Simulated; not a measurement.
# Ga6C6, a composed functional: a self-consistent calculation at fixed positions

Program: an electronic-structure code (development build), plane waves with its own PAW datasets. The cell is a known structure type with other elements put in, at an estimated volume, with no exact symmetry. It was generated, and needn't be a real material.

## Input

Lengths are in Å, energies in eV and positions fractional. Keys for the starting density, mixing and convergence are left out.

```yaml
crystal:
  lattice:
    - [1.63892762, 2.76688044, 0.02190434]
    - [-1.68197698, 2.79173403, -0.00312333]
    - [0.12286037, 0.05322969, 16.32842131]
  atoms:
    - { symbol: Ga, position: [0.969371, 0.982896, 0.000834] }
    - { symbol: Ga, position: [0.016593, 0.998775, 0.505159] }
    - { symbol: Ga, position: [0.299623, 0.350525, 0.167744] }
    - { symbol: Ga, position: [0.640387, 0.709458, 0.667284] }
    - { symbol: Ga, position: [0.594851, 0.695479, 0.338662] }
    - { symbol: Ga, position: [0.307385, 0.3869, 0.844186] }
    - { symbol: C, position: [0.37105, 0.250891, 0.046362] }
    - { symbol: C, position: [0.600694, 0.640461, 0.543546] }
    - { symbol: C, position: [0.655337, 0.694696, 0.199132] }
    - { symbol: C, position: [0.317548, 0.382641, 0.712866] }
    - { symbol: C, position: [0.995096, 0.012559, 0.375079] }
    - { symbol: C, position: [0.972275, 0.025813, 0.879654] }
kpoints:
  mp_grid: { grid: [6, 6, 2], shift: [0.5, 0.0, 0.5] }
magnetization:
  spin_polarized: false
scf:
  occupations: { method: fermi_dirac }
  lower_state_search: "off"
hamiltonian:
  pseudopotentials: { kind: paw }
  xc: { exchange: { pbe: 0.26, rpbe: 0.74 }, correlation: pbesol }
basis:
  ecutwfc: 420
```

## Result

- Free energy: -24260.3595 eV per cell, -2021.6966 eV per atom (its zero depends on the PAW datasets)
- Energy extrapolated to zero smearing: -24260.2482 eV per cell
- Valence electrons: 102
- k-points at the start of the run: 36
- Spin: not polarised

Electrons near each atom are the smooth valence density's integral over a sphere (radii in Å: Ga 1.40, C 1.06). The spheres may overlap, only waves up to 11 Å⁻¹ are summed, and the values aren't ionic charges.

| Atom | Electrons |
|---|---|
| Ga 1 | 12.81 |
| Ga 2 | 12.80 |
| Ga 3 | 12.91 |
| Ga 4 | 12.63 |
| Ga 5 | 12.67 |
| Ga 6 | 12.72 |
| C 7 | 3.81 |
| C 8 | 3.88 |
| C 9 | 3.77 |
| C 10 | 3.70 |
| C 11 | 3.85 |
| C 12 | 3.85 |

Long-wave Fourier components of the smooth valence density, as its integral over the cell times exp(-iG·r), in electrons:

| h k l | d, Å | Re | Im |
|---|---|---|---|
| 0 0 1 | 16.327 | 0.73 | 0.03 |
| 0 0 2 | 8.163 | 2.15 | -0.11 |
| 0 0 3 | 5.442 | -0.32 | 1.61 |
| 0 0 4 | 4.082 | -3.93 | 1.37 |
| 0 0 5 | 3.265 | -1.59 | 2.14 |
| 0 1 0 | 2.870 | 1.20 | 4.50 |
| 1 0 0 | 2.831 | -2.32 | -4.12 |
| 0 1 -1 | 2.831 | -2.79 | -15.9 |
| 0 1 1 | 2.822 | -1.38 | -18.9 |
| 1 0 1 | 2.797 | 4.12 | -12.0 |
| 1 0 -1 | 2.782 | 3.01 | -14.9 |
| 1 1 0 | 2.779 | 2.68 | 0.97 |
| 1 1 1 | 2.743 | -7.01 | 22.5 |
| 1 1 -1 | 2.736 | 1.69 | 21.2 |

This state isn't known to be the ground state.
